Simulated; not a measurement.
# Ba2YCu3O7, PBE: a self-consistent calculation at fixed positions

Program: an electronic-structure code (development build), plane waves with its own PAW datasets. The cell is disordered. It was generated, and needn't be a real material.

## Input

Lengths are in Å, energies in eV and positions fractional. Keys for the starting density, mixing and convergence are left out.

```yaml
crystal:
  lattice:
    - [6.179691, 0.312143, 1.100955]
    - [-0.186724, 6.080859, -0.49935]
    - [-1.097238, 0.128633, 4.982883]
  atoms:
    - { symbol: Ba, position: [0.1545, 0.018877, 0.952056] }
    - { symbol: Ba, position: [0.615107, 0.873471, 0.616036] }
    - { symbol: "Y", position: [0.008652, 0.524768, 0.067579] }
    - { symbol: Cu, position: [0.158253, 0.360929, 0.554898] }
    - { symbol: Cu, position: [0.480549, 0.259065, 0.298392] }
    - { symbol: Cu, position: [0.568875, 0.613362, 0.096243] }
    - { symbol: O, position: [0.208381, 0.698032, 0.615318] }
    - { symbol: O, position: [0.763232, 0.424323, 0.40123] }
    - { symbol: O, position: [0.221935, 0.93594, 0.446521] }
    - { symbol: O, position: [0.819206, 0.150016, 0.297601] }
    - { symbol: O, position: [0.769775, 0.228245, 0.899503] }
    - { symbol: O, position: [0.975227, 0.833753, 0.38811] }
    - { symbol: O, position: [0.330676, 0.588191, 0.357454] }
kpoints:
  mp_grid: { grid: [3, 3, 4], shift: [0.5, 0.0, 0.5] }
magnetization:
  spin_polarized: false
scf:
  occupations: { method: fermi_dirac }
  lower_state_search: "off"
hamiltonian:
  pseudopotentials: { kind: paw }
  xc: pbe
basis:
  ecutwfc: 420
```

## Result

- Free energy: -39580.1880 eV per cell, -3044.6298 eV per atom (its zero depends on the PAW datasets)
- Energy extrapolated to zero smearing: -39580.0616 eV per cell
- Valence electrons: 130
- k-points at the start of the run: 18
- Spin: not polarised

Electrons near each atom are the smooth valence density's integral over a sphere (radii in Å: Ba 1.40, Y 1.40, Cu 1.40, O 0.95). The spheres may overlap, only waves up to 11 Å⁻¹ are summed, and the values aren't ionic charges.

| Atom | Electrons |
|---|---|
| Ba 1 | 7.49 |
| Ba 2 | 7.46 |
| Y 3 | 8.84 |
| Cu 4 | 18.47 |
| Cu 5 | 18.46 |
| Cu 6 | 18.44 |
| O 7 | 5.55 |
| O 8 | 5.47 |
| O 9 | 5.53 |
| O 10 | 5.36 |
| O 11 | 5.44 |
| O 12 | 5.48 |
| O 13 | 5.58 |

Long-wave Fourier components of the smooth valence density, as its integral over the cell times exp(-iG·r), in electrons:

| h k l | d, Å | Re | Im |
|---|---|---|---|
| 1 0 0 | 6.280 | -7.78 | -9.82 |
| 0 1 0 | 6.097 | -21.3 | -11.4 |
| 0 0 1 | 5.094 | -16.7 | -28.2 |
| 1 1 0 | 4.381 | 5.06 | 1.51 |
| 1 -1 0 | 4.367 | 6.31 | 2.77 |
| 1 0 -1 | 4.034 | -16.4 | 1.61 |
| 0 1 -1 | 4.005 | 3.63 | 1.01 |
| 1 0 1 | 3.883 | -0.09 | 40.2 |
| 0 1 1 | 3.820 | -9.55 | 21.3 |
| 1 1 -1 | 3.428 | 3.73 | -7.19 |
| 1 -1 1 | 3.328 | -12.8 | -15.3 |
| 1 -1 -1 | 3.304 | 24.1 | 4.87 |
| 1 1 1 | 3.225 | 18.7 | -31.3 |
| 2 0 0 | 3.140 | 4.45 | -22.1 |

This state isn't known to be the ground state.
